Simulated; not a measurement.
# Tm4Co8, r2SCAN: a self-consistent calculation at fixed positions

Program: an electronic-structure code (development build), plane waves with its own PAW datasets. The cell is a slab in vacuum. It was generated, and needn't be a real material.

## Input

Lengths are in Å, energies in eV and positions fractional. Keys for the starting density, mixing and convergence are left out.

```yaml
crystal:
  lattice:
    - [4.920319, 0.0, 0.0]
    - [0.013225, 7.167736, 0.0]
    - [0.0, 0.0, 13.240379]
  atoms:
    - { symbol: Tm, position: [0.632074, 0.623445, 0.144208] }
    - { symbol: Tm, position: [0.136823, 0.128036, 0.336161] }
    - { symbol: Tm, position: [0.10804, 0.873127, 0.137901] }
    - { symbol: Tm, position: [0.609771, 0.370625, 0.334794] }
    - { symbol: Co, position: [0.882047, 0.244471, 0.137067] }
    - { symbol: Co, position: [0.36254, 0.746794, 0.334166] }
    - { symbol: Co, position: [0.622483, 0.00423, 0.050982] }
    - { symbol: Co, position: [0.108538, 0.503449, 0.238819] }
    - { symbol: Co, position: [0.130681, 0.490712, 0.046588] }
    - { symbol: Co, position: [0.619099, 0.000519, 0.241419] }
    - { symbol: Co, position: [0.379674, 0.254712, 0.141081] }
    - { symbol: Co, position: [0.87275, 0.761212, 0.331383] }
kpoints:
  mp_grid: { grid: [4, 3, 1], shift: [0.0, 0.0, 0.0] }
magnetization:
  spin_polarized: false
scf:
  occupations: { method: fermi_dirac, width: 0.0566 }
  lower_state_search: standard
hamiltonian:
  pseudopotentials: { kind: paw }
  xc: r2scan
basis:
  ecutwfc: 500
```

## Result

- Free energy: -92727.5774 eV per cell, -7727.2981 eV per atom (its zero depends on the PAW datasets)
- Energy extrapolated to zero smearing: -92727.1874 eV per cell
- Valence electrons: 228
- k-points at the start of the run: 7
- Spin: not polarised

Electrons near each atom are the smooth valence density's integral over a sphere (radii in Å: Tm 1.40, Co 1.39). The spheres may overlap, only waves up to 11 Å⁻¹ are summed, and the values aren't ionic charges.

| Atom | Electrons |
|---|---|
| Tm 1 | 20.95 |
| Tm 2 | 20.94 |
| Tm 3 | 20.94 |
| Tm 4 | 20.93 |
| Co 5 | 16.68 |
| Co 6 | 16.50 |
| Co 7 | 16.39 |
| Co 8 | 16.72 |
| Co 9 | 16.35 |
| Co 10 | 16.72 |
| Co 11 | 16.70 |
| Co 12 | 16.53 |

Long-wave Fourier components of the smooth valence density, as its integral over the cell times exp(-iG·r), in electrons:

| h k l | d, Å | Re | Im |
|---|---|---|---|
| 0 0 1 | 13.240 | 44.3 | -171 |
| 0 1 0 | 7.168 | 0.72 | -1.55 |
| 0 0 2 | 6.620 | -55.9 | -30.4 |
| 0 1 1 | 6.303 | -0.58 | -4.26 |
| 0 1 -1 | 6.303 | -0.65 | -3.02 |
| 1 0 0 | 4.920 | 0.68 | -0.79 |
| 0 1 2 | 4.863 | -4.29 | -2.49 |
| 0 1 -2 | 4.863 | 4.98 | -3.80 |
| 1 0 1 | 4.612 | 2.76 | 2.08 |
| 1 0 -1 | 4.612 | 2.49 | 2.10 |
| 0 0 3 | 4.413 | 20.5 | -27.4 |
| 1 1 0 | 4.060 | -5.87 | 9.30 |
| 1 -1 0 | 4.053 | -1.08 | 1.95 |
| 1 0 2 | 3.949 | 5.42 | -4.76 |

This state isn't known to be the ground state.
